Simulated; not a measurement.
# Y2Sb2Ni2, HSE06: a self-consistent calculation at fixed positions

Program: an electronic-structure code (development build), plane waves with its own PAW datasets. The cell is strained, with displaced atoms. It was generated, and needn't be a real material.

## Input

Lengths are in Å, energies in eV and positions fractional. Keys for the starting density, mixing and convergence are left out.

```yaml
crystal:
  lattice:
    - [-3.082436, -0.037579, 3.145883]
    - [3.071752, -0.019828, 3.135199]
    - [0.01775, 6.260278, -0.057407]
  atoms:
    - { symbol: "Y", position: [0.040805, 0.997651, 0.482694] }
    - { symbol: "Y", position: [0.548079, 0.486859, 0.046515] }
    - { symbol: Sb, position: [0.05254, 0.96421, 0.018362] }
    - { symbol: Sb, position: [0.47016, 0.505385, 0.468221] }
    - { symbol: Ni, position: [0.018052, 0.49251, 0.300425], spin: 2.0 }
    - { symbol: Ni, position: [0.561553, 0.999188, 0.785254], spin: 2.0 }
kpoints:
  mp_grid: { grid: [2, 3, 2], shift: [0, 0, 0] }
magnetization:
  spin_polarized: true
scf:
  occupations: { method: fermi_dirac }
hamiltonian:
  pseudopotentials: { kind: paw }
  xc: hse06
basis:
  ecutwfc: 420
```

## Result

The hybrid ran on the mesh above. Its free energy and density were then corrected to a 4×4×3 mesh, by adding the change that a PBE run showed between the two meshes.

- Free energy: -32358.7755 eV per cell, -5393.1293 eV per atom (its zero depends on the PAW datasets)
- Valence electrons: 88
- k-points at the start of the run: 8
- Spin: collinear, with every site's spin moment under 0.01 μB

Electrons near each atom are the smooth valence density's integral over a sphere (radii in Å: Y 1.40, Sb 1.40, Ni 1.38). The spheres may overlap, only waves up to 11 Å⁻¹ are summed, and the values aren't ionic charges.

| Atom | Electrons |
|---|---|
| Y 1 | 9.13 |
| Y 2 | 9.07 |
| Sb 3 | 13.34 |
| Sb 4 | 13.54 |
| Ni 5 | 18.38 |
| Ni 6 | 17.75 |

Long-wave Fourier components of the smooth valence density, as the integral over the cell of the density times exp(-iG·r), in electrons:

| h k l | d, Å | Re | Im |
|---|---|---|---|
| 0 0 1 | 6.259 | -1.71 | -7.20 |
| 1 0 0 | 4.403 | 0.73 | -1.36 |
| 0 1 0 | 4.388 | -0.24 | 1.77 |
| 1 0 -1 | 3.630 | 7.39 | 29.3 |
| 0 1 -1 | 3.608 | 16.0 | -29.0 |
| 0 1 1 | 3.579 | 14.9 | 32.1 |
| 1 0 1 | 3.573 | -7.52 | -21.7 |
| 1 1 0 | 3.140 | 2.09 | 4.09 |
| 0 0 2 | 3.130 | 3.47 | 14.0 |
| 1 -1 0 | 3.077 | 0.22 | 1.28 |
| 1 1 -1 | 2.828 | 5.74 | 2.80 |
| 1 1 1 | 2.786 | -2.82 | -5.09 |
| 1 -1 -1 | 2.768 | 3.83 | -2.36 |
| 1 -1 1 | 2.755 | -3.57 | -9.81 |

This state isn't known to be the ground state.
